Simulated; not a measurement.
# B2Os3Lu, PBE with spin-orbit coupling: a self-consistent calculation at fixed positions

Program: an electronic-structure code (development build), plane waves with its own PAW datasets. The cell is strained, with displaced atoms. It was generated, and needn't be a real material.

## Input

Lengths are in Å, energies in eV and positions fractional. Keys for the starting density, mixing and convergence are left out.

```yaml
crystal:
  lattice:
    - [5.691102, -0.047098, 0.216474]
    - [-2.886339, 4.77678, -0.274826]
    - [0.12159, -0.108046, 3.091316]
  atoms:
    - { symbol: B, position: [0.320008, 0.717607, 0.030088] }
    - { symbol: B, position: [0.650621, 0.354422, 0.996291] }
    - { symbol: Os, position: [0.471646, 0.000237, 0.549703], spin: 2, spin_axis: [0.03928, -0.0349, 0.99862] }
    - { symbol: Os, position: [0.444384, 0.489375, 0.60811], spin: 2, spin_axis: [0.03928, -0.0349, 0.99862] }
    - { symbol: Os, position: [0.025269, 0.448444, 0.534308], spin: 2, spin_axis: [0.03928, -0.0349, 0.99862] }
    - { symbol: Lu, position: [0.940086, 0.954768, 0.885276] }
kpoints:
  mp_grid: { grid: [4, 4, 6], shift: [0.5, 0.5, 0.5] }
magnetization:
  noncollinear: true
  spin_orbit: true
scf:
  occupations: { method: fermi_dirac }
hamiltonian:
  pseudopotentials: { kind: paw_fr }
  xc: pbe
basis:
  ecutwfc: 420
```

## Result

- Free energy: -49302.1069 eV per cell, -8217.0178 eV per atom (its zero depends on the PAW datasets)
- Energy extrapolated to zero smearing: -49302.0500 eV per cell
- Valence electrons: 79
- k-points at the start of the run: 96
- Spin: spinor wavefunctions, with every site's spin moment under 0.01 μB

Electrons near each atom are the smooth valence density's integral over a sphere (radii in Å: B 1.15, Os 1.40, Lu 1.40). The spheres may overlap, only waves up to 11 Å⁻¹ are summed, and the values aren't ionic charges.

| Atom | Electrons |
|---|---|
| B 1 | 3.56 |
| B 2 | 2.96 |
| Os 3 | 15.28 |
| Os 4 | 15.31 |
| Os 5 | 15.24 |
| Lu 6 | 23.04 |

Long-wave Fourier components of the smooth valence density, as its integral over the cell times exp(-iG·r), in electrons:

| h k l | d, Å | Re | Im |
|---|---|---|---|
| 1 -1 0 | 4.900 | 7.09 | 8.38 |
| 1 0 0 | 4.845 | 5.51 | -1.05 |
| 0 1 0 | 4.744 | 6.55 | 1.46 |
| 0 0 1 | 3.079 | -9.24 | 22.2 |
| 2 -1 0 | 2.839 | 11.2 | 11.6 |
| 1 -2 0 | 2.778 | 7.40 | -11.1 |
| 1 1 0 | 2.748 | 6.31 | 10.1 |
| 1 -1 1 | 2.735 | 16.9 | 8.37 |
| 0 1 -1 | 2.668 | 18.4 | 0.54 |
| 1 0 1 | 2.635 | 13.7 | 13.3 |
| 1 0 -1 | 2.564 | 16.7 | 4.20 |
| 0 1 1 | 2.505 | 13.9 | 11.9 |
| 1 -1 -1 | 2.495 | 20.4 | -13.9 |
| 2 -2 0 | 2.450 | 30.8 | 2.83 |

This state isn't known to be the ground state.
